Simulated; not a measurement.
# SrAu6S8, r2SCAN: a self-consistent calculation at fixed positions

Program: an electronic-structure code (development build), plane waves with its own PAW datasets. The cell is a known structure type with other elements put in, at an estimated volume. It was generated, and needn't be a real material.

## Input

Lengths are in Å, energies in eV and positions fractional. Keys for the starting density, mixing and convergence are left out.

```yaml
crystal:
  lattice:
    - [6.734059, 0.0, 0.0]
    - [0.230178, 6.79188, 0.0]
    - [0.141025, 0.146717, 6.833533]
  atoms:
    - { symbol: Sr, position: [0.0, 0.0, 0.0] }
    - { symbol: Au, position: [0.2375, 0.56443, 0.41916] }
    - { symbol: Au, position: [0.7625, 0.43557, 0.58084] }
    - { symbol: Au, position: [0.41765, 0.23305, 0.56528] }
    - { symbol: Au, position: [0.58235, 0.76695, 0.43472] }
    - { symbol: Au, position: [0.56678, 0.41669, 0.23264] }
    - { symbol: Au, position: [0.43322, 0.58331, 0.76736] }
    - { symbol: S, position: [0.124, 0.3924, 0.7369] }
    - { symbol: S, position: [0.876, 0.6076, 0.2631] }
    - { symbol: S, position: [0.2556, 0.2469, 0.2524] }
    - { symbol: S, position: [0.7444, 0.7531, 0.7476] }
    - { symbol: S, position: [0.3915, 0.7359, 0.1247] }
    - { symbol: S, position: [0.6085, 0.2641, 0.8753] }
    - { symbol: S, position: [0.7376, 0.1224, 0.3878] }
    - { symbol: S, position: [0.2624, 0.8776, 0.6122] }
kpoints:
  mp_grid: { grid: [3, 3, 3], shift: [0.0, 0.5, 0.5] }
magnetization:
  spin_polarized: false
scf:
  occupations: { method: fermi_dirac }
  lower_state_search: "off"
hamiltonian:
  pseudopotentials: { kind: paw }
  xc: r2scan
basis:
  ecutwfc: 500
```

## Result

- Free energy: -89780.3837 eV per cell, -5985.3589 eV per atom (its zero depends on the PAW datasets)
- Energy extrapolated to zero smearing: -89780.2212 eV per cell
- Valence electrons: 172
- k-points at the start of the run: 14
- Spin: not polarised

Electrons near each atom are the smooth valence density's integral over a sphere (radii in Å: Sr 1.40, Au 1.40, S 1.32). The spheres may overlap, only waves up to 11 Å⁻¹ are summed, and the values aren't ionic charges.

| Atom | Electrons |
|---|---|
| Sr 1 | 7.92 |
| Au 2 | 18.06 |
| Au 3 | 18.06 |
| Au 4 | 18.07 |
| Au 5 | 18.07 |
| Au 6 | 18.07 |
| Au 7 | 18.07 |
| S 8 | 5.30 |
| S 9 | 5.30 |
| S 10 | 5.39 |
| S 11 | 5.39 |
| S 12 | 5.31 |
| S 13 | 5.31 |
| S 14 | 5.30 |
| S 15 | 5.30 |

Long-wave Fourier components of the smooth valence density, as its integral over the cell times exp(-iG·r), in electrons:

| h k l | d, Å | Re | Im |
|---|---|---|---|
| 0 0 1 | 6.833 | -50.9 | 0.00 |
| 0 1 0 | 6.790 | -50.5 | 0.00 |
| 1 0 0 | 6.729 | -51.8 | 0.00 |
| 0 1 1 | 4.869 | 22.8 | 0.00 |
| 1 1 0 | 4.862 | 23.7 | 0.00 |
| 1 0 1 | 4.843 | 24.2 | 0.00 |
| 0 1 -1 | 4.766 | 19.2 | 0.00 |
| 1 0 -1 | 4.748 | 18.6 | 0.00 |
| 1 -1 0 | 4.702 | 19.1 | 0.00 |
| 1 1 1 | 4.018 | 23.1 | 0.00 |
| 1 1 -1 | 3.907 | 10.7 | 0.00 |
| 1 -1 -1 | 3.875 | 10.3 | 0.00 |
| 1 -1 1 | 3.872 | 9.43 | 0.00 |
| 0 0 2 | 3.417 | -0.13 | 0.00 |

This state isn't known to be the ground state.
